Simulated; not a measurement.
# C6N2Br2, BLYP: a self-consistent calculation at fixed positions

Program: an electronic-structure code (development build), plane waves with its own PAW datasets. The cell is a slab in vacuum. It was generated, and needn't be a real material.

## Input

Lengths are in Å, energies in eV and positions fractional. Keys for the starting density, mixing and convergence are left out.

```yaml
crystal:
  lattice:
    - [6.121524, 0.0, 0.0]
    - [-0.001894, 6.136411, 0.0]
    - [0.0, 0.0, 21.21226589]
  atoms:
    - { symbol: C, position: [0.242765, 0.701889, 0.47199084] }
    - { symbol: C, position: [0.742306, 0.239631, 0.45402847] }
    - { symbol: C, position: [0.243845, 0.859738, 0.44063997] }
    - { symbol: C, position: [0.743354, 0.079882, 0.49119204] }
    - { symbol: C, position: [0.245368, 0.023732, 0.40071155] }
    - { symbol: C, position: [0.737262, 0.908495, 0.53568681] }
    - { symbol: "N", position: [0.24338, 0.105901, 0.59928845] }
    - { symbol: "N", position: [0.746091, 0.755661, 0.56696838] }
    - { symbol: Br, position: [0.240298, 0.484197, 0.529622] }
    - { symbol: Br, position: [0.759847, 0.463578, 0.40914052] }
kpoints:
  mp_grid: { grid: [3, 3, 1], shift: [0.0, 0.0, 0.0] }
magnetization:
  spin_polarized: false
scf:
  occupations: { method: fermi_dirac }
  lower_state_search: "off"
hamiltonian:
  pseudopotentials: { kind: paw }
  xc: blyp
efield:
  axis: 3
  dipole_correction: true
basis:
  ecutwfc: 420
```

## Result

- Free energy: -7853.1413 eV per cell, -785.3141 eV per atom (its zero depends on the PAW datasets)
- Energy extrapolated to zero smearing: -7852.9126 eV per cell
- Valence electrons: 48
- k-points at the start of the run: 5
- Spin: not polarised

Electrons near each atom are the smooth valence density's integral over a sphere (radii in Å: C 1.06, N 1.02, Br 1.40). The spheres may overlap, only waves up to 11 Å⁻¹ are summed, and the values aren't ionic charges.

| Atom | Electrons |
|---|---|
| C 1 | 4.44 |
| C 2 | 4.48 |
| C 3 | 4.96 |
| C 4 | 4.51 |
| C 5 | 3.75 |
| C 6 | 4.96 |
| N 7 | 4.09 |
| N 8 | 5.24 |
| Br 9 | 6.13 |
| Br 10 | 6.44 |

Long-wave Fourier components of the smooth valence density, as the integral over the cell of the density times exp(-iG·r), in electrons:

| h k l | d, Å | Re | Im |
|---|---|---|---|
| 0 0 1 | 21.212 | -43.4 | -2.33 |
| 0 0 2 | 10.606 | 31.3 | 3.59 |
| 0 0 3 | 7.071 | -16.2 | -3.36 |
| 0 1 0 | 6.136 | 3.64 | 2.01 |
| 1 0 0 | 6.122 | 0.55 | -0.01 |
| 0 1 1 | 5.895 | -4.24 | -0.60 |
| 0 1 -1 | 5.895 | -1.84 | -4.08 |
| 1 0 1 | 5.881 | 0.68 | -0.61 |
| 1 0 -1 | 5.881 | -1.57 | -0.23 |
| 0 1 2 | 5.311 | 3.76 | 0.48 |
| 0 1 -2 | 5.311 | -0.72 | 5.59 |
| 0 0 4 | 5.303 | 3.02 | 2.05 |
| 1 0 2 | 5.302 | -1.25 | 1.77 |
| 1 0 -2 | 5.302 | 1.59 | 1.14 |

This state isn't known to be the ground state.
